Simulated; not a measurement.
# Y2F2O2, r2SCAN: a self-consistent calculation at fixed positions

Program: an electronic-structure code (development build), plane waves with its own PAW datasets. The cell matches entry 2106385 of the Crystallography Open Database, at 1.031 times its volume per atom.

## Input

Lengths are in Å, energies in eV and positions fractional. Keys for the starting density, mixing and convergence are left out.

```yaml
crystal:
  lattice:
    - [3.836269, 0.0, 0.0]
    - [-1.918134, 3.322308, 0.0]
    - [-1.918134, 1.107436, 6.361791]
  atoms:
    - { symbol: "Y", position: [0.2412, 0.7588, 0.7236] }
    - { symbol: "Y", position: [0.7588, 0.2412, 0.2764] }
    - { symbol: F, position: [0.372, 0.628, 0.116] }
    - { symbol: F, position: [0.628, 0.372, 0.884] }
    - { symbol: O, position: [0.117, 0.883, 0.351] }
    - { symbol: O, position: [0.883, 0.117, 0.649] }
kpoints:
  mp_grid: { grid: [6, 6, 3], shift: [0.0, 0.0, 0.5] }
magnetization:
  spin_polarized: false
scf:
  occupations: { method: fermi_dirac, width: 0.0168 }
  lower_state_search: "off"
hamiltonian:
  pseudopotentials: { kind: paw }
  xc: r2scan
basis:
  ecutwfc: 500
```

## Result

- Free energy: -10490.2911 eV per cell, -1748.3819 eV per atom (its zero depends on the PAW datasets)
- Energy extrapolated to zero smearing: -10490.2911 eV per cell
- Valence electrons: 48
- k-points at the start of the run: 34
- Spin: not polarised

Electrons near each atom are the smooth valence density's integral over a sphere (radii in Å: Y 1.40, F 0.96, O 0.95). The spheres may overlap, only waves up to 11 Å⁻¹ are summed, and the values aren't ionic charges.

| Atom | Electrons |
|---|---|
| Y 1 | 8.88 |
| Y 2 | 8.88 |
| F 3 | 6.77 |
| F 4 | 6.77 |
| O 5 | 5.77 |
| O 6 | 5.77 |

Long-wave Fourier components of the smooth valence density, as its integral over the cell times exp(-iG·r), in electrons:

| h k l | d, Å | Re | Im |
|---|---|---|---|
| 0 0 1 | 6.362 | 0.20 | 0.00 |
| 1 -1 -1 | 3.273 | -0.09 | 0.00 |
| 1 0 0 | 3.273 | -0.09 | 0.00 |
| 0 1 0 | 3.273 | -0.09 | 0.00 |
| 0 0 2 | 3.181 | -12.2 | 0.00 |
| 1 -1 0 | 3.138 | -10.5 | 0.00 |
| 0 1 1 | 3.138 | -10.5 | 0.00 |
| 1 0 -1 | 3.138 | -10.5 | 0.00 |
| 1 0 1 | 2.727 | -9.79 | 0.00 |
| 0 1 -1 | 2.727 | -9.79 | 0.00 |
| 1 -1 -2 | 2.727 | -9.79 | 0.00 |
| 0 1 2 | 2.506 | 1.74 | 0.00 |
| 1 0 -2 | 2.506 | 1.74 | 0.00 |
| 1 -1 1 | 2.506 | 1.74 | 0.00 |

This state isn't known to be the ground state.
